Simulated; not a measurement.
# Mn4F8, PBE: a self-consistent calculation at fixed positions

Program: an electronic-structure code (development build), plane waves with its own PAW datasets. The cell is strained, with displaced atoms. It was generated, and needn't be a real material.

## Input

Lengths are in Å, energies in eV and positions fractional. Keys for the starting density, mixing and convergence are left out.

```yaml
crystal:
  lattice:
    - [4.979833, 0.007888, 0.017878]
    - [0.007888, 4.937509, 0.00483]
    - [0.024288, 0.006561, 6.749495]
  atoms:
    - { symbol: Mn, position: [0.989264, 0.00849, 0.994658] }
    - { symbol: Mn, position: [0.003762, 0.998897, 0.516377] }
    - { symbol: Mn, position: [0.508683, 0.485182, 0.256946] }
    - { symbol: Mn, position: [0.496028, 0.482121, 0.763227] }
    - { symbol: F, position: [0.294841, 0.28274, 0.99903] }
    - { symbol: F, position: [0.301757, 0.330063, 0.487686] }
    - { symbol: F, position: [0.196587, 0.814061, 0.242783] }
    - { symbol: F, position: [0.187869, 0.806532, 0.753638] }
    - { symbol: F, position: [0.683365, 0.693707, 0.005414] }
    - { symbol: F, position: [0.679163, 0.679951, 0.488763] }
    - { symbol: F, position: [0.804902, 0.204196, 0.238137] }
    - { symbol: F, position: [0.80619, 0.211788, 0.756921] }
kpoints:
  mp_grid: { grid: [4, 4, 3], shift: [0.0, 0.5, 0.0] }
magnetization:
  spin_polarized: false
scf:
  occupations: { method: fermi_dirac }
  lower_state_search: "off"
hamiltonian:
  pseudopotentials: { kind: paw }
  xc: pbe
basis:
  ecutwfc: 420
```

## Result

- Free energy: -22055.4749 eV per cell, -1837.9562 eV per atom (its zero depends on the PAW datasets)
- Energy extrapolated to zero smearing: -22055.0175 eV per cell
- Valence electrons: 116
- k-points at the start of the run: 24
- Spin: not polarised

Electrons near each atom are the smooth valence density's integral over a sphere (radii in Å: Mn 1.40, F 0.96). The spheres may overlap, only waves up to 11 Å⁻¹ are summed, and the values aren't ionic charges.

| Atom | Electrons |
|---|---|
| Mn 1 | 14.18 |
| Mn 2 | 13.93 |
| Mn 3 | 14.25 |
| Mn 4 | 14.07 |
| F 5 | 6.67 |
| F 6 | 6.67 |
| F 7 | 6.64 |
| F 8 | 6.67 |
| F 9 | 6.66 |
| F 10 | 6.66 |
| F 11 | 6.67 |
| F 12 | 6.68 |

Long-wave Fourier components of the smooth valence density, as its integral over the cell times exp(-iG·r), in electrons:

| h k l | d, Å | Re | Im |
|---|---|---|---|
| 0 0 1 | 6.749 | 1.88 | 0.62 |
| 1 0 0 | 4.980 | -0.27 | 0.38 |
| 0 1 0 | 4.938 | -1.15 | -3.68 |
| 1 0 1 | 4.021 | 1.34 | 3.68 |
| 1 0 -1 | 3.993 | -0.65 | -1.10 |
| 0 1 1 | 3.989 | 2.54 | 0.05 |
| 0 1 -1 | 3.981 | 1.67 | -3.09 |
| 1 1 0 | 3.512 | 50.8 | -0.85 |
| 1 -1 0 | 3.501 | 49.3 | -1.84 |
| 0 0 2 | 3.375 | -0.08 | 2.05 |
| 1 1 1 | 3.123 | -1.58 | 1.29 |
| 1 -1 1 | 3.112 | -0.70 | 1.11 |
| 1 1 -1 | 3.107 | 1.25 | -2.71 |
| 1 -1 -1 | 3.103 | -0.01 | 0.19 |

This state isn't known to be the ground state.
